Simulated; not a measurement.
# LaSb, PBE: a self-consistent calculation at fixed positions

Program: an electronic-structure code (development build), plane waves with its own PAW datasets. The cell matches entry 1538267 of the Crystallography Open Database, at 0.996 times its volume per atom.

## Input

Lengths are in Å, energies in eV and positions fractional. Keys for the starting density, mixing and convergence are left out.

```yaml
crystal:
  lattice:
    - [0.0, 3.24663125, 3.24663125]
    - [3.24663125, 0.0, 3.24663125]
    - [3.24663125, 3.24663125, 0.0]
  atoms:
    - { symbol: La, position: [0.0, 0.0, 0.0] }
    - { symbol: Sb, position: [0.5, 0.5, 0.5] }
kpoints:
  mp_grid: { grid: [5, 5, 5], shift: [0.0, 0.0, 0.0] }
magnetization:
  spin_polarized: false
scf:
  occupations: { method: fermi_dirac, width: 0.017 }
  lower_state_search: "off"
hamiltonian:
  pseudopotentials: { kind: paw }
  xc: pbe
basis:
  ecutwfc: 420
```

## Result

- Free energy: -12737.1108 eV per cell, -6368.5554 eV per atom (its zero depends on the PAW datasets)
- Energy extrapolated to zero smearing: -12737.1102 eV per cell
- Valence electrons: 26
- k-points at the start of the run: 10
- Spin: not polarised

Electrons near each atom are the smooth valence density's integral over a sphere (radii in Å: La 1.40, Sb 1.40). The spheres may overlap, only waves up to 11 Å⁻¹ are summed, and the values aren't ionic charges.

| Atom | Electrons |
|---|---|
| La 1 | 8.17 |
| Sb 2 | 13.27 |

Long-wave Fourier components of the smooth valence density, as its integral over the cell times exp(-iG·r), in electrons:

| h k l | d, Å | Re | Im |
|---|---|---|---|
| 0 0 1 | 3.749 | -5.07 | 0.00 |
| 0 1 0 | 3.749 | -5.07 | 0.00 |
| 1 0 0 | 3.749 | -5.07 | 0.00 |
| 1 1 1 | 3.749 | -5.07 | 0.00 |
| 0 1 1 | 3.247 | 14.0 | 0.00 |
| 1 0 1 | 3.247 | 14.0 | 0.00 |
| 1 1 0 | 3.247 | 14.0 | 0.00 |
| 0 1 -1 | 2.296 | 9.06 | 0.00 |
| 1 0 -1 | 2.296 | 9.06 | 0.00 |
| 1 1 2 | 2.296 | 9.06 | 0.00 |
| 1 2 1 | 2.296 | 9.06 | 0.00 |
| 1 -1 0 | 2.296 | 9.06 | 0.00 |
| 2 1 1 | 2.296 | 9.06 | 0.00 |
| 1 1 -1 | 1.958 | -4.28 | 0.00 |

This state isn't known to be the ground state.
